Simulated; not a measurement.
# Pd4Sn4Lu4, a composed functional: a self-consistent calculation at fixed positions

Program: an electronic-structure code (development build), plane waves with its own PAW datasets. The cell is a known structure type with other elements put in, then strained and with its atoms displaced. It was generated, and needn't be a real material.

## Input

Lengths are in Å, energies in eV and positions fractional. Keys for the starting density, mixing and convergence are left out.

```yaml
crystal:
  lattice:
    - [7.077598, 0.011536, 0.022121]
    - [0.007446, 4.626153, -0.021721]
    - [0.024552, -0.037347, 7.865938]
  atoms:
    - { symbol: Pd, position: [0.295418, 0.241895, 0.417318] }
    - { symbol: Pd, position: [0.197228, 0.739454, 0.92387] }
    - { symbol: Pd, position: [0.795394, 0.25095, 0.075401] }
    - { symbol: Pd, position: [0.697537, 0.757449, 0.582131] }
    - { symbol: Sn, position: [0.707584, 0.238812, 0.432544] }
    - { symbol: Sn, position: [0.790827, 0.761722, 0.935943] }
    - { symbol: Sn, position: [0.212942, 0.237941, 0.071193] }
    - { symbol: Sn, position: [0.282467, 0.740645, 0.566328] }
    - { symbol: Lu, position: [0.983613, 0.258508, 0.707772] }
    - { symbol: Lu, position: [0.519389, 0.740901, 0.195038] }
    - { symbol: Lu, position: [0.496487, 0.258141, 0.80529] }
    - { symbol: Lu, position: [0.017153, 0.750344, 0.315271] }
kpoints:
  mp_grid: { grid: [3, 4, 3], shift: [0.5, 0.0, 0.0] }
magnetization:
  spin_polarized: false
scf:
  occupations: { method: gaussian, width: 0.0493 }
  lower_state_search: "off"
hamiltonian:
  pseudopotentials: { kind: paw }
  xc:
    exchange: { pbe: { weight: 1.0, kappa: 0.68, mu: 0.247 } }
    correlation: lyp
basis:
  ecutwfc: 420
```

## Result

- Free energy: -111126.5812 eV per cell, -9260.5484 eV per atom (its zero depends on the PAW datasets)
- Energy extrapolated to zero smearing: -111126.5792 eV per cell
- Valence electrons: 228
- k-points at the start of the run: 19
- Spin: not polarised

Electrons near each atom are the smooth valence density's integral over a sphere (radii in Å: Pd 1.40, Sn 1.40, Lu 1.40). The spheres may overlap, only waves up to 11 Å⁻¹ are summed, and the values aren't ionic charges.

| Atom | Electrons |
|---|---|
| Pd 1 | 17.44 |
| Pd 2 | 17.42 |
| Pd 3 | 17.46 |
| Pd 4 | 17.44 |
| Sn 5 | 12.52 |
| Sn 6 | 12.58 |
| Sn 7 | 12.52 |
| Sn 8 | 12.54 |
| Lu 9 | 22.83 |
| Lu 10 | 22.85 |
| Lu 11 | 22.83 |
| Lu 12 | 22.86 |

Long-wave Fourier components of the smooth valence density, as its integral over the cell times exp(-iG·r), in electrons:

| h k l | d, Å | Re | Im |
|---|---|---|---|
| 0 0 1 | 7.866 | 1.03 | 0.52 |
| 1 0 0 | 7.077 | 0.18 | 1.93 |
| 1 0 1 | 5.278 | -4.90 | 3.03 |
| 1 0 -1 | 5.245 | 0.15 | 0.55 |
| 0 1 0 | 4.626 | -1.19 | 0.04 |
| 0 1 -1 | 4.004 | -32.2 | -0.74 |
| 0 1 1 | 3.971 | 29.6 | -4.61 |
| 0 0 2 | 3.933 | -3.54 | 4.13 |
| 1 1 0 | 3.878 | 2.03 | 2.73 |
| 1 -1 0 | 3.866 | -0.69 | 0.71 |
| 2 0 0 | 3.539 | -2.49 | -6.49 |
| 1 -1 1 | 3.486 | -9.05 | -1.94 |
| 1 1 -1 | 3.485 | 11.4 | -3.22 |
| 1 1 1 | 3.472 | 8.58 | -0.99 |

This state isn't known to be the ground state.
